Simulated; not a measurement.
# C2Lu, r2SCAN: a self-consistent calculation at fixed positions

Program: an electronic-structure code (development build), plane waves with its own PAW datasets. The cell is a known structure type with other elements put in, at an estimated volume. It was generated, and needn't be a real material.

## Input

Lengths are in Å, energies in eV and positions fractional. Keys for the starting density, mixing and convergence are left out.

```yaml
crystal:
  lattice:
    - [0.0, 3.529335, 0.0]
    - [3.529335, 0.0, 0.0]
    - [1.764667, 1.764667, -3.007327]
  atoms:
    - { symbol: C, position: [0.388, 0.388, 0.224] }
    - { symbol: C, position: [0.612, 0.612, 0.776] }
    - { symbol: Lu, position: [0.0, 0.0, 0.0] }
kpoints:
  mp_grid: { grid: [6, 6, 6], shift: [0.0, 0.0, 0.5] }
magnetization:
  spin_polarized: false
scf:
  occupations: { method: fermi_dirac }
  lower_state_search: "off"
hamiltonian:
  pseudopotentials: { kind: paw }
  xc: r2scan
basis:
  ecutwfc: 500
```

## Result

- Free energy: -15247.9542 eV per cell, -5082.6514 eV per atom (its zero depends on the PAW datasets)
- Energy extrapolated to zero smearing: -15247.9476 eV per cell
- Valence electrons: 33
- k-points at the start of the run: 28
- Spin: not polarised

Electrons near each atom are the smooth valence density's integral over a sphere (radii in Å: C 1.06, Lu 1.40). The spheres may overlap, only waves up to 11 Å⁻¹ are summed, and the values aren't ionic charges.

| Atom | Electrons |
|---|---|
| C 1 | 4.20 |
| C 2 | 4.20 |
| Lu 3 | 23.02 |

Long-wave Fourier components of the smooth valence density, as its integral over the cell times exp(-iG·r), in electrons:

| h k l | d, Å | Re | Im |
|---|---|---|---|
| 0 1 0 | 3.044 | 13.7 | 0.00 |
| 1 0 0 | 3.044 | 13.7 | 0.00 |
| 0 1 1 | 3.044 | 13.7 | 0.00 |
| 1 0 1 | 3.044 | 13.7 | 0.00 |
| 0 0 1 | 3.007 | 17.7 | 0.00 |
| 1 -1 0 | 2.496 | 19.1 | 0.00 |
| 1 1 1 | 2.496 | 19.1 | 0.00 |
| 1 1 0 | 1.921 | 12.4 | 0.00 |
| 1 -1 1 | 1.921 | 12.4 | 0.00 |
| 1 -1 -1 | 1.921 | 12.4 | 0.00 |
| 1 1 2 | 1.921 | 12.4 | 0.00 |
| 0 2 1 | 1.765 | 12.6 | 0.00 |
| 2 0 1 | 1.765 | 12.6 | 0.00 |
| 0 1 -1 | 1.743 | 11.4 | 0.00 |

This state isn't known to be the ground state.
